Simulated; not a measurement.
# Cl6Si2, a composed functional: a self-consistent calculation at fixed positions

Program: an electronic-structure code (development build), plane waves with its own PAW datasets. The cell is a known structure type with other elements put in, at an estimated volume. It was generated, and needn't be a real material.

## Input

Lengths are in Å, energies in eV and positions fractional. Keys for the starting density, mixing and convergence are left out.

```yaml
crystal:
  lattice:
    - [6.241944, 0.0, 0.0]
    - [-3.120972, 5.405683, 0.0]
    - [0.0, 0.0, 6.688214]
  atoms:
    - { symbol: Cl, position: [0.3333, 0.0, 0.25] }
    - { symbol: Cl, position: [0.3333, 0.3333, 0.75] }
    - { symbol: Cl, position: [0.0, 0.3333, 0.25] }
    - { symbol: Cl, position: [0.6667, 0.0, 0.75] }
    - { symbol: Cl, position: [0.6667, 0.6667, 0.25] }
    - { symbol: Cl, position: [0.0, 0.6667, 0.75] }
    - { symbol: Si, position: [0.3333, 0.6667, 0.25] }
    - { symbol: Si, position: [0.6666, 0.3333, 0.75] }
kpoints:
  mp_grid: { grid: [4, 4, 3], shift: [0.0, 0.0, 0.0] }
magnetization:
  spin_polarized: false
scf:
  occupations: { method: fermi_dirac, width: 0.0125 }
  lower_state_search: "off"
hamiltonian:
  pseudopotentials: { kind: paw }
  xc: { exchange: r2scan, correlation: pbe }
basis:
  ecutwfc: 500
```

## Result

- Free energy: -7784.1443 eV per cell, -973.0180 eV per atom (its zero depends on the PAW datasets)
- Energy extrapolated to zero smearing: -7784.1404 eV per cell
- Valence electrons: 50
- k-points at the start of the run: 20
- Spin: not polarised

Electrons near each atom are the smooth valence density's integral over a sphere (radii in Å: Cl 1.28, Si 1.40). The spheres may overlap, only waves up to 11 Å⁻¹ are summed, and the values aren't ionic charges.

| Atom | Electrons |
|---|---|
| Cl 1 | 6.27 |
| Cl 2 | 6.27 |
| Cl 3 | 6.27 |
| Cl 4 | 6.27 |
| Cl 5 | 6.27 |
| Cl 6 | 6.27 |
| Si 7 | 3.71 |
| Si 8 | 3.71 |

Long-wave Fourier components of the smooth valence density, as its integral over the cell times exp(-iG·r), in electrons:

| h k l | d, Å | Re | Im |
|---|---|---|---|
| 0 1 0 | 5.406 | -2.46 | 0.00 |
| 1 0 0 | 5.406 | -2.46 | 0.00 |
| 1 -1 0 | 5.406 | -2.46 | 0.00 |
| 0 1 1 | 4.204 | 3.22 | 0.00 |
| 0 1 -1 | 4.204 | -3.22 | 0.00 |
| 1 0 1 | 4.204 | -3.22 | 0.00 |
| 1 0 -1 | 4.204 | 3.22 | 0.00 |
| 1 -1 1 | 4.204 | 3.22 | 0.00 |
| 1 -1 -1 | 4.204 | -3.22 | 0.00 |
| 0 0 2 | 3.344 | -26.2 | 0.00 |
| 1 1 0 | 3.121 | -8.98 | 0.00 |
| 1 -2 0 | 3.121 | -8.98 | 0.00 |
| 2 -1 0 | 3.121 | -8.98 | 0.00 |
| 0 1 2 | 2.844 | 0.87 | 0.00 |

This state isn't known to be the ground state.
